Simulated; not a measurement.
# Li2O4Tm2, PBE +U: a self-consistent calculation at fixed positions

Program: an electronic-structure code (development build), plane waves with its own PAW datasets. The cell is a known structure type with other elements put in, at an estimated volume. It was generated, and needn't be a real material.

## Input

Lengths are in Å, energies in eV and positions fractional. Keys for the starting density, mixing and convergence are left out.

```yaml
crystal:
  lattice:
    - [3.17122212, 0.0, 0.0]
    - [-1.58561156, 2.7463621, 0.0]
    - [0.0, -3.66180804, 10.5994051]
  atoms:
    - { symbol: Li, position: [0.0, 0.0, 0.0] }
    - { symbol: Li, position: [0.0, 0.0, 0.5] }
    - { symbol: O, position: [0.234, 0.468, 0.351] }
    - { symbol: O, position: [0.234, 0.468, 0.851] }
    - { symbol: O, position: [0.766, 0.532, 0.149] }
    - { symbol: O, position: [0.766, 0.532, 0.649] }
    - { symbol: Tm, position: [0.5, 0.0, 0.25] }
    - { symbol: Tm, position: [0.5, 0.0, 0.75] }
kpoints:
  mp_grid: { grid: [7, 7, 2], shift: [0.0, 0.0, 0.0] }
magnetization:
  spin_polarized: true
scf:
  occupations: { method: gaussian, width: 0.0133 }
hamiltonian:
  pseudopotentials: { kind: paw }
  xc: pbe
  hubbard:
    projectors: all-electron-ortho-atomic
    sites: [{ species: Tm, l: f, u: 6.06, j: 0.87 }]
basis:
  ecutwfc: 420
```

## Result

- Free energy: -28511.7169 eV per cell, -3563.9646 eV per atom (its zero depends on the PAW datasets)
- Energy extrapolated to zero smearing: -28511.7169 eV per cell
- Valence electrons: 76
- k-points at the start of the run: 50 (the crystal's symmetry wasn't imposed)
- Spin: collinear
- Total spin moment of the cell: about 0.0 μB

Electrons near each atom are the smooth valence density's integral over a sphere (radii in Å: Li 1.40, O 0.95, Tm 1.40). The spheres may overlap, only waves up to 11 Å⁻¹ are summed, and the values aren't ionic charges. The spin moments are the program's own, from other spheres that don't overlap.

| Atom | Electrons | Spin moment, μB |
|---|---|---|
| Li 1 | 2.62 | 0.00 |
| Li 2 | 2.62 | 0.00 |
| O 3 | 5.81 | -0.01 |
| O 4 | 5.81 | 0.01 |
| O 5 | 5.81 | -0.01 |
| O 6 | 5.81 | 0.01 |
| Tm 7 | 21.57 | -1.94 |
| Tm 8 | 21.57 | 1.94 |

Long-wave Fourier components of the smooth valence density, as its integral over the cell times exp(-iG·r), in electrons:

| h k l | d, Å | Re | Im |
|---|---|---|---|
| 0 0 2 | 5.300 | -41.5 | 0.00 |
| 0 1 -2 | 2.706 | -24.1 | 0.00 |
| 1 -1 0 | 2.706 | -24.2 | 0.00 |
| 1 0 0 | 2.706 | -24.2 | 0.00 |
| 0 0 4 | 2.650 | 18.7 | 0.00 |
| 0 1 0 | 2.596 | 15.9 | 0.00 |
| 1 -1 2 | 2.596 | 15.9 | 0.00 |
| 1 0 -2 | 2.596 | 15.9 | 0.00 |
| 1 -1 -2 | 2.260 | 42.1 | 0.00 |
| 0 1 -4 | 2.260 | 42.0 | 0.00 |
| 1 0 2 | 2.260 | 42.1 | 0.00 |
| 0 1 2 | 2.079 | -14.6 | 0.00 |
| 1 -1 4 | 2.079 | -14.5 | 0.00 |
| 1 0 -4 | 2.079 | -14.5 | 0.00 |

This state isn't known to be the ground state. An open f shell has many self-consistent states, and a run often ends in a higher one.
